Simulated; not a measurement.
# EuS2K, PBE: a self-consistent calculation at fixed positions

Program: an electronic-structure code (development build), plane waves with its own PAW datasets. The cell is a known structure type with other elements put in, then strained and with its atoms displaced. It was generated, and needn't be a real material.

## Input

Lengths are in Å, energies in eV and positions fractional. Keys for the starting density, mixing and convergence are left out.

```yaml
crystal:
  lattice:
    - [4.150146, 0.021625, -0.004692]
    - [-2.056345, 3.656094, 0.044523]
    - [-2.077314, 1.299551, 7.208163]
  atoms:
    - { symbol: Eu, position: [0.530654, 0.509622, 0.49732] }
    - { symbol: S, position: [0.226623, 0.753894, 0.708648] }
    - { symbol: S, position: [0.75712, 0.204393, 0.292131] }
    - { symbol: K, position: [0.067969, 0.034237, 0.988208] }
kpoints:
  mp_grid: { grid: [5, 5, 3], shift: [0.5, 0.5, 0.5] }
magnetization:
  spin_polarized: false
scf:
  occupations: { method: fermi_dirac }
  lower_state_search: "off"
hamiltonian:
  pseudopotentials: { kind: paw }
  xc: pbe
basis:
  ecutwfc: 420
```

## Result

- Free energy: -12108.7498 eV per cell, -3027.1875 eV per atom (its zero depends on the PAW datasets)
- Energy extrapolated to zero smearing: -12108.3357 eV per cell
- Valence electrons: 38
- k-points at the start of the run: 38
- Spin: not polarised

Electrons near each atom are the smooth valence density's integral over a sphere (radii in Å: Eu 1.40, S 1.32, K 1.40). The spheres may overlap, only waves up to 11 Å⁻¹ are summed, and the values aren't ionic charges.

| Atom | Electrons |
|---|---|
| Eu 1 | 14.68 |
| S 2 | 5.33 |
| S 3 | 5.33 |
| K 4 | 7.86 |

Long-wave Fourier components of the smooth valence density, as its integral over the cell times exp(-iG·r), in electrons:

| h k l | d, Å | Re | Im |
|---|---|---|---|
| 0 0 1 | 7.190 | -9.88 | 0.34 |
| 0 1 0 | 3.600 | -4.20 | -0.42 |
| 0 0 2 | 3.595 | 10.8 | 1.26 |
| 1 0 0 | 3.583 | -4.80 | -0.27 |
| 1 -1 -1 | 3.555 | -5.17 | -0.01 |
| 0 1 1 | 3.496 | 9.79 | -2.17 |
| 1 0 -1 | 3.429 | 8.89 | -5.31 |
| 1 -1 0 | 3.397 | 9.70 | -2.08 |
| 1 0 1 | 3.023 | 19.4 | -3.19 |
| 1 -1 -2 | 3.011 | 19.5 | -3.76 |
| 0 1 -1 | 2.999 | 19.3 | -1.51 |
| 0 1 2 | 2.827 | -2.59 | 0.15 |
| 1 0 -2 | 2.764 | -2.84 | -0.41 |
| 1 -1 1 | 2.744 | -1.97 | 0.20 |

This state isn't known to be the ground state.
